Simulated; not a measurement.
# H8RuMg4, PBEsol: a self-consistent calculation at fixed positions

Program: an electronic-structure code (development build), plane waves with its own PAW datasets. The cell is a crystal's, with a point defect. It was generated, and needn't be a real material.

## Input

Lengths are in Å, energies in eV and positions fractional. Keys for the starting density, mixing and convergence are left out.

```yaml
crystal:
  lattice:
    - [3.509445, 4.146658, -0.038472]
    - [3.469122, -4.113075, -0.11154]
    - [0.103293, -0.041903, -4.753282]
  atoms:
    - { symbol: H, position: [0.315695, 0.741038, 0.508994] }
    - { symbol: H, position: [0.729098, 0.286899, 0.998833] }
    - { symbol: H, position: [0.733403, 0.264081, 0.47844] }
    - { symbol: H, position: [0.259822, 0.716149, 0.005602] }
    - { symbol: Ru, position: [0.868136, 0.149593, 0.234738] }
    - { symbol: H, position: [0.900788, 0.674932, 0.740066] }
    - { symbol: H, position: [0.125224, 0.34199, 0.24131] }
    - { symbol: H, position: [0.65234, 0.893867, 0.288696] }
    - { symbol: H, position: [0.35272, 0.132508, 0.777477] }
    - { symbol: Mg, position: [0.636801, 0.940817, 0.746805] }
    - { symbol: Mg, position: [0.342464, 0.090851, 0.251869] }
    - { symbol: Mg, position: [0.903325, 0.666201, 0.220489] }
    - { symbol: Mg, position: [0.041369, 0.317783, 0.759454] }
kpoints:
  mp_grid: { grid: [4, 4, 4], shift: [0.5, 0.5, 0.5] }
magnetization:
  spin_polarized: false
scf:
  occupations: { method: fermi_dirac, width: 0.0143 }
  lower_state_search: "off"
hamiltonian:
  pseudopotentials: { kind: paw }
  xc: pbesol
total_charge: -2
basis:
  ecutwfc: 420
```

## Result

- Free energy: -13577.6152 eV per cell, -1044.4319 eV per atom (its zero depends on the PAW datasets)
- Energy extrapolated to zero smearing: -13577.6152 eV per cell
- Valence electrons: 66
- k-points at the start of the run: 32
- Spin: not polarised

Electrons near each atom are the smooth valence density's integral over a sphere (radii in Å: H 0.66, Ru 1.40, Mg 1.40). The spheres may overlap, only waves up to 11 Å⁻¹ are summed, and the values aren't ionic charges.

| Atom | Electrons |
|---|---|
| H 1 | 0.62 |
| H 2 | 0.75 |
| H 3 | 0.76 |
| H 4 | 0.62 |
| Ru 5 | 16.16 |
| H 6 | 0.64 |
| H 7 | 0.76 |
| H 8 | 0.72 |
| H 9 | 0.66 |
| Mg 10 | 9.16 |
| Mg 11 | 9.17 |
| Mg 12 | 9.15 |
| Mg 13 | 9.26 |

Long-wave Fourier components of the smooth valence density, as its integral over the cell times exp(-iG·r), in electrons:

| h k l | d, Å | Re | Im |
|---|---|---|---|
| 1 0 0 | 5.355 | 14.2 | 11.9 |
| 0 1 0 | 5.301 | 15.5 | -12.8 |
| 0 0 1 | 4.749 | 3.03 | -12.8 |
| 1 -1 0 | 4.129 | -8.53 | 11.5 |
| 0 1 1 | 3.618 | -3.69 | -5.70 |
| 1 0 1 | 3.592 | 5.40 | -6.06 |
| 1 0 -1 | 3.516 | 0.24 | 8.07 |
| 1 1 0 | 3.487 | -13.9 | -3.33 |
| 0 1 -1 | 3.462 | 1.99 | 4.73 |
| 1 -1 -1 | 3.144 | 15.3 | 1.50 |
| 1 -1 1 | 3.089 | -15.6 | -2.43 |
| 1 1 1 | 2.871 | 0.65 | -7.01 |
| 1 1 -1 | 2.754 | -1.24 | 7.29 |
| 2 0 0 | 2.678 | 1.25 | 11.6 |

This state isn't known to be the ground state.
